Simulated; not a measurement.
# Pd2Pt2F12, a composed functional: a self-consistent calculation at fixed positions

Program: an electronic-structure code (development build), plane waves with its own PAW datasets. The cell is a slab in vacuum. It was generated, and needn't be a real material.

## Input

Lengths are in Å, energies in eV and positions fractional. Keys for the starting density, mixing and convergence are left out.

```yaml
crystal:
  lattice:
    - [5.040469, 0.0, 0.0]
    - [-2.499695, 4.360815, 0.0]
    - [0.0, 0.0, 25.4661743]
  atoms:
    - { symbol: Pd, position: [0.894152, 0.14814, 0.38033849] }
    - { symbol: Pd, position: [0.524667, 0.51122, 0.56794797] }
    - { symbol: Pt, position: [0.160803, 0.774912, 0.47767676] }
    - { symbol: Pt, position: [0.859306, 0.12902, 0.66622391] }
    - { symbol: F, position: [0.263364, 0.474907, 0.33377609] }
    - { symbol: F, position: [0.90661, 0.786017, 0.51817279] }
    - { symbol: F, position: [0.53621, 0.157461, 0.34175752] }
    - { symbol: F, position: [0.203943, 0.497299, 0.52266256] }
    - { symbol: F, position: [0.841372, 0.737602, 0.34136467] }
    - { symbol: F, position: [0.527084, 0.116913, 0.51910442] }
    - { symbol: F, position: [0.536984, 0.821743, 0.43314253] }
    - { symbol: F, position: [0.217196, 0.151458, 0.6205517] }
    - { symbol: F, position: [0.190136, 0.132451, 0.43419159] }
    - { symbol: F, position: [0.873939, 0.423934, 0.62305475] }
    - { symbol: F, position: [0.923628, 0.539069, 0.42735418] }
    - { symbol: F, position: [0.575397, 0.801756, 0.61523045] }
kpoints:
  mp_grid: { grid: [4, 4, 1], shift: [0.0, 0.5, 0.0] }
magnetization:
  spin_polarized: false
scf:
  occupations: { method: fermi_dirac }
  lower_state_search: "off"
hamiltonian:
  pseudopotentials: { kind: paw }
  xc: { exchange: r2scan, correlation: pbe }
efield:
  axis: 3
  dipole_correction: true
  amplitude: 0.293
basis:
  ecutwfc: 500
```

## Result

- Free energy: -48734.5703 eV per cell, -3045.9106 eV per atom (its zero depends on the PAW datasets)
- Energy extrapolated to zero smearing: -48734.4772 eV per cell
- Valence electrons: 156
- k-points at the start of the run: 8
- Spin: not polarised

Electrons near each atom are the smooth valence density's integral over a sphere (radii in Å: Pd 1.40, Pt 1.40, F 0.96). The spheres may overlap, only waves up to 11 Å⁻¹ are summed, and the values aren't ionic charges.

| Atom | Electrons |
|---|---|
| Pd 1 | 16.78 |
| Pd 2 | 17.41 |
| Pt 3 | 18.29 |
| Pt 4 | 17.03 |
| F 5 | 6.51 |
| F 6 | 7.01 |
| F 7 | 6.53 |
| F 8 | 6.81 |
| F 9 | 6.49 |
| F 10 | 6.69 |
| F 11 | 6.69 |
| F 12 | 6.68 |
| F 13 | 6.71 |
| F 14 | 6.78 |
| F 15 | 6.86 |
| F 16 | 6.83 |

Long-wave Fourier components of the smooth valence density, as the integral over the cell of the density times exp(-iG·r), in electrons:

| h k l | d, Å | Re | Im |
|---|---|---|---|
| 0 0 1 | 25.466 | -122 | -1.59 |
| 0 0 2 | 12.733 | 46.5 | 2.39 |
| 0 0 3 | 8.489 | 16.0 | -1.63 |
| 0 0 4 | 6.367 | -30.3 | -0.25 |
| 0 0 5 | 5.093 | 6.09 | 1.18 |
| 1 0 0 | 4.373 | 12.2 | 8.57 |
| 0 1 0 | 4.361 | 3.41 | -4.73 |
| 1 -1 0 | 4.355 | 1.82 | 15.5 |
| 1 0 1 | 4.310 | -13.5 | -5.29 |
| 1 0 -1 | 4.310 | -0.64 | 3.73 |
| 0 1 1 | 4.298 | 5.48 | -4.73 |
| 0 1 -1 | 4.298 | -4.61 | -2.39 |
| 1 -1 1 | 4.293 | -6.48 | -0.90 |
| 1 -1 -1 | 4.293 | 5.03 | -10.0 |

This state isn't known to be the ground state.
